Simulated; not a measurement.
# Sb4K4, r2SCAN: a self-consistent calculation at fixed positions

Program: an electronic-structure code (development build), plane waves with its own PAW datasets. The cell is a known structure type with other elements put in, at an estimated volume. It was generated, and needn't be a real material.

## Input

Lengths are in Å, energies in eV and positions fractional. Keys for the starting density, mixing and convergence are left out.

```yaml
crystal:
  lattice:
    - [6.751551, 0.0, 0.0]
    - [-0.337117, 6.917512, 0.0]
    - [-1.48778, -2.078289, 6.766427]
  atoms:
    - { symbol: Sb, position: [0.198, 0.101, 0.286] }
    - { symbol: Sb, position: [0.802, 0.899, 0.714] }
    - { symbol: K, position: [0.675, 0.794, 0.166] }
    - { symbol: K, position: [0.325, 0.206, 0.834] }
    - { symbol: Sb, position: [0.877, 0.303, 0.049] }
    - { symbol: Sb, position: [0.123, 0.697, 0.951] }
    - { symbol: K, position: [0.281, 0.653, 0.489] }
    - { symbol: K, position: [0.719, 0.347, 0.511] }
kpoints:
  mp_grid: { grid: [3, 3, 3], shift: [0.0, 0.0, 0.5] }
magnetization:
  spin_polarized: false
scf:
  occupations: { method: fermi_dirac, width: 0.0184 }
  lower_state_search: "off"
hamiltonian:
  pseudopotentials: { kind: paw }
  xc: r2scan
basis:
  ecutwfc: 500
```

## Result

- Free energy: -32169.5502 eV per cell, -4021.1938 eV per atom (its zero depends on the PAW datasets)
- Energy extrapolated to zero smearing: -32169.5469 eV per cell
- Valence electrons: 96
- k-points at the start of the run: 14
- Spin: not polarised

Electrons near each atom are the smooth valence density's integral over a sphere (radii in Å: Sb 1.40, K 1.40). The spheres may overlap, only waves up to 11 Å⁻¹ are summed, and the values aren't ionic charges.

| Atom | Electrons |
|---|---|
| Sb 1 | 13.01 |
| Sb 2 | 13.01 |
| K 3 | 7.82 |
| K 4 | 7.82 |
| Sb 5 | 12.98 |
| Sb 6 | 12.98 |
| K 7 | 7.82 |
| K 8 | 7.82 |

Long-wave Fourier components of the smooth valence density, as the integral over the cell of the density times exp(-iG·r), in electrons:

| h k l | d, Å | Re | Im |
|---|---|---|---|
| 0 0 1 | 6.766 | 11.8 | 0.00 |
| 0 1 0 | 6.613 | 8.23 | 0.00 |
| 1 0 0 | 6.565 | 17.6 | 0.00 |
| 0 1 -1 | 5.627 | 6.84 | 0.00 |
| 1 0 -1 | 5.364 | 22.3 | 0.00 |
| 1 -1 0 | 4.945 | -1.16 | 0.00 |
| 1 1 -1 | 4.487 | 21.8 | 0.00 |
| 1 1 0 | 4.418 | 1.82 | 0.00 |
| 1 0 1 | 4.252 | 6.07 | 0.00 |
| 0 1 1 | 4.158 | -10.2 | 0.00 |
| 1 -1 1 | 4.086 | -11.1 | 0.00 |
| 1 -1 -1 | 3.905 | -7.91 | 0.00 |
| 0 1 -2 | 3.451 | -30.0 | 0.00 |
| 0 2 -1 | 3.389 | -6.82 | 0.00 |

This state isn't known to be the ground state.
